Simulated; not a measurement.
# SnVFe2, PBE: a self-consistent calculation at fixed positions

Program: an electronic-structure code (development build), plane waves with its own PAW datasets. The cell is strained, with displaced atoms. It was generated, and needn't be a real material.

## Input

Lengths are in Å, energies in eV and positions fractional. Keys for the starting density, mixing and convergence are left out.

```yaml
crystal:
  lattice:
    - [-0.005987, 2.963028, 2.945563]
    - [3.000625, 0.00513, 2.934445]
    - [3.039372, 2.990657, -0.033616]
  atoms:
    - { symbol: Sn, position: [0.991024, 0.005726, 0.006685] }
    - { symbol: V, position: [0.511227, 0.492235, 0.492584] }
    - { symbol: Fe, position: [0.234908, 0.250454, 0.250686] }
    - { symbol: Fe, position: [0.754275, 0.767576, 0.754928] }
kpoints:
  mp_grid: { grid: [5, 5, 5], shift: [0.5, 0.0, 0.5] }
magnetization:
  spin_polarized: false
scf:
  occupations: { method: gaussian, width: 0.0112 }
  lower_state_search: "off"
hamiltonian:
  pseudopotentials: { kind: paw }
  xc: pbe
basis:
  ecutwfc: 420
```

## Result

- Free energy: -17897.3693 eV per cell, -4474.3423 eV per atom (its zero depends on the PAW datasets)
- Energy extrapolated to zero smearing: -17897.3689 eV per cell
- Valence electrons: 59
- k-points at the start of the run: 63
- Spin: not polarised

Electrons near each atom are the smooth valence density's integral over a sphere (radii in Å: Sn 1.40, V 1.40, Fe 1.40). The spheres may overlap, only waves up to 11 Å⁻¹ are summed, and the values aren't ionic charges.

| Atom | Electrons |
|---|---|
| Sn 1 | 12.77 |
| V 2 | 12.40 |
| Fe 3 | 16.07 |
| Fe 4 | 16.08 |

Long-wave Fourier components of the smooth valence density, as the integral over the cell of the density times exp(-iG·r), in electrons:

| h k l | d, Å | Re | Im |
|---|---|---|---|
| 0 0 1 | 3.484 | 0.32 | -0.83 |
| 1 0 0 | 3.442 | 1.50 | 1.22 |
| 1 1 1 | 3.432 | -3.21 | -0.30 |
| 0 1 0 | 3.425 | 1.30 | -0.85 |
| 0 1 1 | 3.023 | -6.45 | 1.89 |
| 1 0 1 | 2.974 | -6.45 | -0.46 |
| 1 1 0 | 2.957 | -6.35 | 0.50 |
| 1 1 2 | 2.131 | 29.3 | -0.95 |
| 1 0 -1 | 2.130 | 29.4 | 0.77 |
| 1 -1 0 | 2.108 | 29.0 | 1.40 |
| 0 1 -1 | 2.105 | 29.1 | -0.64 |
| 1 2 1 | 2.098 | 28.6 | -1.55 |
| 2 1 1 | 2.089 | 28.6 | -0.19 |
| 0 1 2 | 1.831 | -1.66 | -1.16 |

This state isn't known to be the ground state. Spin polarisation was switched off, and a magnetic state may lie much lower.
